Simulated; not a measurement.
# Y2Si2Os2, r2SCAN: a self-consistent calculation at fixed positions

Program: an electronic-structure code (development build), plane waves with its own PAW datasets. The cell is a known structure type with other elements put in, then strained and with its atoms displaced. It was generated, and needn't be a real material.

## Input

Lengths are in Å, energies in eV and positions fractional. Keys for the starting density, mixing and convergence are left out.

```yaml
crystal:
  lattice:
    - [4.105029, -0.001252, -0.066813]
    - [-0.001252, 4.010044, 0.043361]
    - [-0.111537, 0.072387, 6.884153]
  atoms:
    - { symbol: "Y", position: [0.205172, 0.236801, 0.666519] }
    - { symbol: "Y", position: [0.748643, 0.773741, 0.355288] }
    - { symbol: Si, position: [0.225372, 0.281095, 0.188561] }
    - { symbol: Si, position: [0.741635, 0.738368, 0.839893] }
    - { symbol: Os, position: [0.763318, 0.211361, 0.984017] }
    - { symbol: Os, position: [0.256798, 0.738793, 0.998441] }
kpoints:
  mp_grid: { grid: [5, 5, 3], shift: [0.0, 0.0, 0.5] }
magnetization:
  spin_polarized: false
scf:
  occupations: { method: fermi_dirac, width: 0.1476 }
  lower_state_search: "off"
hamiltonian:
  pseudopotentials: { kind: paw }
  xc: r2scan
basis:
  ecutwfc: 500
```

## Result

- Free energy: -31795.9606 eV per cell, -5299.3268 eV per atom (its zero depends on the PAW datasets)
- Energy extrapolated to zero smearing: -31795.8080 eV per cell
- Valence electrons: 62
- k-points at the start of the run: 38
- Spin: not polarised

Electrons near each atom are the smooth valence density's integral over a sphere (radii in Å: Y 1.40, Si 1.40, Os 1.40). The spheres may overlap, only waves up to 11 Å⁻¹ are summed, and the values aren't ionic charges.

| Atom | Electrons |
|---|---|
| Y 1 | 8.93 |
| Y 2 | 8.84 |
| Si 3 | 3.99 |
| Si 4 | 4.60 |
| Os 5 | 15.41 |
| Os 6 | 15.37 |

Long-wave Fourier components of the smooth valence density, as its integral over the cell times exp(-iG·r), in electrons:

| h k l | d, Å | Re | Im |
|---|---|---|---|
| 0 0 1 | 6.880 | 21.2 | 2.05 |
| 1 0 0 | 4.103 | 2.62 | 0.26 |
| 0 1 0 | 4.009 | 3.04 | 0.27 |
| 1 0 -1 | 3.576 | -6.61 | -1.97 |
| 0 1 1 | 3.497 | 9.05 | 0.12 |
| 1 0 1 | 3.475 | 5.84 | 0.73 |
| 0 0 2 | 3.440 | 14.1 | 3.27 |
| 0 1 -1 | 3.432 | -7.37 | -0.18 |
| 1 -1 0 | 2.868 | -5.34 | 5.97 |
| 1 1 0 | 2.868 | 5.93 | 0.48 |
| 1 -1 -1 | 2.683 | -19.7 | 3.32 |
| 1 0 -2 | 2.679 | 10.4 | 2.18 |
| 1 1 -1 | 2.654 | 18.1 | 1.09 |
| 1 1 1 | 2.640 | 21.6 | 2.63 |

This state isn't known to be the ground state.
